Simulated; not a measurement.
# F8Lu2Li2, r2SCAN: a self-consistent calculation at fixed positions

Program: an electronic-structure code (development build), plane waves with its own PAW datasets. The cell is a known structure type with other elements put in, at an estimated volume. It was generated, and needn't be a real material.

## Input

Lengths are in Å, energies in eV and positions fractional. Keys for the starting density, mixing and convergence are left out.

```yaml
crystal:
  lattice:
    - [0.0, 5.092038, 0.0]
    - [5.092038, 0.0, 0.0]
    - [2.546019, 2.546019, -5.150211]
  atoms:
    - { symbol: F, position: [0.119, 0.3324, 0.914] }
    - { symbol: F, position: [0.8324, 0.967, 0.414] }
    - { symbol: F, position: [0.467, 0.7536, 0.914] }
    - { symbol: F, position: [0.2536, 0.619, 0.414] }
    - { symbol: F, position: [0.881, 0.6676, 0.086] }
    - { symbol: F, position: [0.1676, 0.033, 0.586] }
    - { symbol: F, position: [0.533, 0.2464, 0.086] }
    - { symbol: F, position: [0.7464, 0.381, 0.586] }
    - { symbol: Lu, position: [0.875, 0.625, 0.75] }
    - { symbol: Lu, position: [0.125, 0.375, 0.25] }
    - { symbol: Li, position: [0.375, 0.125, 0.75] }
    - { symbol: Li, position: [0.625, 0.875, 0.25] }
kpoints:
  mp_grid: { grid: [4, 4, 4], shift: [0.0, 0.0, 0.0] }
magnetization:
  spin_polarized: false
scf:
  occupations: { method: cold, width: 0.0226 }
  lower_state_search: "off"
hamiltonian:
  pseudopotentials: { kind: paw }
  xc: r2scan
basis:
  ecutwfc: 500
```

## Result

- Free energy: -36400.4142 eV per cell, -3033.3678 eV per atom (its zero depends on the PAW datasets)
- Energy extrapolated to zero smearing: -36400.4142 eV per cell
- Valence electrons: 112
- k-points at the start of the run: 14
- Spin: not polarised

Electrons near each atom are the smooth valence density's integral over a sphere (radii in Å: F 0.96, Lu 1.40, Li 1.40). The spheres may overlap, only waves up to 11 Å⁻¹ are summed, and the values aren't ionic charges.

| Atom | Electrons |
|---|---|
| F 1 | 6.81 |
| F 2 | 6.81 |
| F 3 | 6.81 |
| F 4 | 6.81 |
| F 5 | 6.81 |
| F 6 | 6.81 |
| F 7 | 6.81 |
| F 8 | 6.81 |
| Lu 9 | 23.14 |
| Lu 10 | 23.14 |
| Li 11 | 3.61 |
| Li 12 | 3.61 |

Long-wave Fourier components of the smooth valence density, as its integral over the cell times exp(-iG·r), in electrons:

| h k l | d, Å | Re | Im |
|---|---|---|---|
| 0 1 0 | 4.565 | -28.8 | 0.00 |
| 0 1 1 | 4.565 | -28.8 | 0.00 |
| 1 0 0 | 4.565 | 28.8 | 0.00 |
| 1 0 1 | 4.565 | -28.8 | 0.00 |
| 1 1 0 | 2.951 | -35.2 | 0.00 |
| 1 1 2 | 2.951 | 35.2 | 0.00 |
| 1 -1 1 | 2.951 | 35.2 | 0.00 |
| 1 -1 -1 | 2.951 | -35.2 | 0.00 |
| 0 1 2 | 2.847 | 10.2 | 0.00 |
| 0 1 -1 | 2.847 | 10.2 | 0.00 |
| 1 0 2 | 2.847 | -10.2 | 0.00 |
| 1 0 -1 | 2.847 | 10.2 | 0.00 |
| 0 0 2 | 2.575 | -15.7 | 0.00 |
| 0 2 1 | 2.546 | 5.26 | 0.00 |

This state isn't known to be the ground state.
